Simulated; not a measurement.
# Bi2Na6, r2SCAN: a self-consistent calculation at fixed positions

Program: an electronic-structure code (development build), plane waves with its own PAW datasets. The cell is strained, with displaced atoms. It was generated, and needn't be a real material.

## Input

Lengths are in Å, energies in eV and positions fractional. Keys for the starting density, mixing and convergence are left out.

```yaml
crystal:
  lattice:
    - [5.438266, 0.111209, -0.04998]
    - [-2.622824, 4.701718, 0.046729]
    - [-0.088575, 0.044487, 9.651829]
  atoms:
    - { symbol: Bi, position: [0.307537, 0.70396, 0.226581] }
    - { symbol: Bi, position: [0.715877, 0.391009, 0.756854] }
    - { symbol: Na, position: [0.031659, 0.958025, 0.262607] }
    - { symbol: Na, position: [0.97221, 0.943238, 0.727254] }
    - { symbol: Na, position: [0.358042, 0.655698, 0.565742] }
    - { symbol: Na, position: [0.702493, 0.289553, 0.088858] }
    - { symbol: Na, position: [0.331444, 0.586698, 0.946864] }
    - { symbol: Na, position: [0.697909, 0.321797, 0.404041] }
kpoints:
  mp_grid: { grid: [4, 4, 2], shift: [0.5, 0.0, 0.5] }
magnetization:
  spin_polarized: false
scf:
  occupations: { method: gaussian, width: 0.0291 }
  lower_state_search: "off"
hamiltonian:
  pseudopotentials: { kind: paw }
  xc: r2scan
basis:
  ecutwfc: 500
```

## Result

- Free energy: -33756.2944 eV per cell, -4219.5368 eV per atom (its zero depends on the PAW datasets)
- Energy extrapolated to zero smearing: -33756.2944 eV per cell
- Valence electrons: 84
- k-points at the start of the run: 16
- Spin: not polarised

Electrons near each atom are the smooth valence density's integral over a sphere (radii in Å: Bi 1.40, Na 1.40). The spheres may overlap, only waves up to 11 Å⁻¹ are summed, and the values aren't ionic charges.

| Atom | Electrons |
|---|---|
| Bi 1 | 13.04 |
| Bi 2 | 12.95 |
| Na 3 | 8.42 |
| Na 4 | 8.35 |
| Na 5 | 8.20 |
| Na 6 | 8.25 |
| Na 7 | 8.28 |
| Na 8 | 8.21 |

Long-wave Fourier components of the smooth valence density, as the integral over the cell of the density times exp(-iG·r), in electrons:

| h k l | d, Å | Re | Im |
|---|---|---|---|
| 0 0 1 | 9.650 | 1.25 | -3.00 |
| 0 0 2 | 4.825 | -20.5 | -3.98 |
| 1 0 0 | 4.803 | -4.87 | 2.21 |
| 0 1 0 | 4.754 | -13.8 | 4.52 |
| 1 -1 0 | 4.637 | -14.4 | -2.49 |
| 1 0 -1 | 4.320 | 9.94 | -2.66 |
| 0 1 1 | 4.281 | 1.69 | -8.42 |
| 1 0 1 | 4.280 | -12.5 | -0.76 |
| 0 1 -1 | 4.248 | -8.48 | 4.58 |
| 1 -1 -1 | 4.214 | -5.96 | -7.10 |
| 1 -1 1 | 4.146 | 1.36 | 12.1 |
| 1 0 -2 | 3.424 | -12.7 | -4.41 |
| 0 1 2 | 3.403 | -7.53 | -7.90 |
| 1 0 2 | 3.385 | -18.7 | -2.88 |

This state isn't known to be the ground state.
